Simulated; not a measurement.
# Mn10Mg2, BLYP: a self-consistent calculation at fixed positions

Program: an electronic-structure code (development build), plane waves with its own PAW datasets. The cell is a known structure type with other elements put in, at an estimated volume. It was generated, and needn't be a real material.

## Input

Lengths are in Å, energies in eV and positions fractional. Keys for the starting density, mixing and convergence are left out.

```yaml
crystal:
  lattice:
    - [5.001135, 0.0, 0.0]
    - [-2.500568, 4.331113, 0.0]
    - [0.0, 0.0, 8.260649]
  atoms:
    - { symbol: Mn, position: [0.3333, 0.6667, 0.642] }
    - { symbol: Mn, position: [0.6666, 0.3333, 0.142] }
    - { symbol: Mn, position: [0.167, 0.833, 0.953] }
    - { symbol: Mn, position: [0.334, 0.167, 0.453] }
    - { symbol: Mn, position: [0.167, 0.334, 0.953] }
    - { symbol: Mn, position: [0.833, 0.167, 0.453] }
    - { symbol: Mn, position: [0.666, 0.833, 0.953] }
    - { symbol: Mn, position: [0.833, 0.666, 0.453] }
    - { symbol: Mn, position: [0.0, 0.0, 0.185] }
    - { symbol: Mn, position: [0.0, 0.0, 0.685] }
    - { symbol: Mg, position: [0.3333, 0.6667, 0.25] }
    - { symbol: Mg, position: [0.6666, 0.3333, 0.75] }
kpoints:
  mp_grid: { grid: [4, 4, 2], shift: [0.0, 0.0, 0.5] }
magnetization:
  spin_polarized: false
scf:
  occupations: { method: fermi_dirac, width: 0.0939 }
  lower_state_search: "off"
hamiltonian:
  pseudopotentials: { kind: paw }
  xc: blyp
basis:
  ecutwfc: 420
```

## Result

- Free energy: -42909.8661 eV per cell, -3575.8222 eV per atom (its zero depends on the PAW datasets)
- Energy extrapolated to zero smearing: -42909.4948 eV per cell
- Valence electrons: 170
- k-points at the start of the run: 10
- Spin: not polarised

Electrons near each atom are the smooth valence density's integral over a sphere (radii in Å: Mn 1.40, Mg 1.40). The spheres may overlap, only waves up to 11 Å⁻¹ are summed, and the values aren't ionic charges.

| Atom | Electrons |
|---|---|
| Mn 1 | 14.14 |
| Mn 2 | 14.14 |
| Mn 3 | 14.65 |
| Mn 4 | 14.65 |
| Mn 5 | 14.64 |
| Mn 6 | 14.64 |
| Mn 7 | 14.64 |
| Mn 8 | 14.64 |
| Mn 9 | 14.66 |
| Mn 10 | 14.66 |
| Mg 11 | 9.02 |
| Mg 12 | 9.02 |

Long-wave Fourier components of the smooth valence density, as its integral over the cell times exp(-iG·r), in electrons:

| h k l | d, Å | Re | Im |
|---|---|---|---|
| 0 1 0 | 4.331 | 16.5 | 0.00 |
| 1 0 0 | 4.331 | 16.5 | -0.01 |
| 1 -1 0 | 4.331 | 16.5 | -0.01 |
| 0 0 2 | 4.130 | 22.8 | -0.90 |
| 0 1 1 | 3.836 | -8.32 | 6.87 |
| 0 1 -1 | 3.836 | 8.32 | 6.87 |
| 1 0 1 | 3.836 | 8.32 | -6.87 |
| 1 0 -1 | 3.836 | -8.33 | -6.88 |
| 1 -1 1 | 3.836 | -8.32 | 6.87 |
| 1 -1 -1 | 3.836 | 8.33 | 6.88 |
| 0 1 2 | 2.989 | 3.62 | 0.67 |
| 0 1 -2 | 2.989 | 3.62 | -0.67 |
| 1 0 2 | 2.989 | 3.62 | 0.68 |
| 1 0 -2 | 2.989 | 3.62 | -0.67 |

This state isn't known to be the ground state.
